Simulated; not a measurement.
# Y2Sb2As2, r2SCAN: a self-consistent calculation at fixed positions

Program: an electronic-structure code (development build), plane waves with its own PAW datasets. The cell is a known structure type with other elements put in, then strained and with its atoms displaced. It was generated, and needn't be a real material.

## Input

Lengths are in Å, energies in eV and positions fractional. Keys for the starting density, mixing and convergence are left out.

```yaml
crystal:
  lattice:
    - [4.128026, 0.013506, -0.000963]
    - [0.013506, 4.092039, 0.015037]
    - [-0.001964, 0.030651, 8.406912]
  atoms:
    - { symbol: "Y", position: [0.010118, 0.487823, 0.306696] }
    - { symbol: "Y", position: [0.498143, 0.994875, 0.707363] }
    - { symbol: Sb, position: [0.973865, 0.978821, 0.002852] }
    - { symbol: Sb, position: [0.532072, 0.492426, 0.987453] }
    - { symbol: As, position: [0.982751, 0.515447, 0.631954] }
    - { symbol: As, position: [0.500661, 0.990404, 0.343828] }
kpoints:
  mp_grid: { grid: [4, 5, 2], shift: [0.5, 0.0, 0.0] }
magnetization:
  spin_polarized: false
scf:
  occupations: { method: fermi_dirac }
  lower_state_search: "off"
hamiltonian:
  pseudopotentials: { kind: paw }
  xc: r2scan
basis:
  ecutwfc: 500
```

## Result

- Free energy: -30451.8272 eV per cell, -5075.3045 eV per atom (its zero depends on the PAW datasets)
- Energy extrapolated to zero smearing: -30451.7685 eV per cell
- Valence electrons: 82
- k-points at the start of the run: 20
- Spin: not polarised

Electrons near each atom are the smooth valence density's integral over a sphere (radii in Å: Y 1.40, Sb 1.40, As 1.40). The spheres may overlap, only waves up to 11 Å⁻¹ are summed, and the values aren't ionic charges.

| Atom | Electrons |
|---|---|
| Y 1 | 8.89 |
| Y 2 | 8.87 |
| Sb 3 | 13.27 |
| Sb 4 | 13.28 |
| As 5 | 14.16 |
| As 6 | 14.13 |

Long-wave Fourier components of the smooth valence density, as its integral over the cell times exp(-iG·r), in electrons:

| h k l | d, Å | Re | Im |
|---|---|---|---|
| 0 0 1 | 8.407 | 4.08 | -0.22 |
| 0 0 2 | 4.203 | 4.79 | 1.52 |
| 1 0 0 | 4.128 | 0.01 | 4.82 |
| 0 1 0 | 4.092 | -0.06 | 2.52 |
| 1 0 -1 | 3.706 | -0.47 | -1.62 |
| 1 0 1 | 3.705 | -3.13 | 7.71 |
| 0 1 1 | 3.690 | 1.01 | -6.79 |
| 0 1 -1 | 3.669 | 2.69 | 6.52 |
| 1 0 -2 | 2.946 | 2.65 | 18.2 |
| 1 0 2 | 2.945 | 4.65 | -11.5 |
| 0 1 2 | 2.943 | -2.58 | 12.1 |
| 0 1 -2 | 2.921 | -4.29 | -10.9 |
| 1 1 0 | 2.916 | -12.9 | 0.27 |
| 1 -1 0 | 2.897 | -12.3 | -2.44 |

This state isn't known to be the ground state.
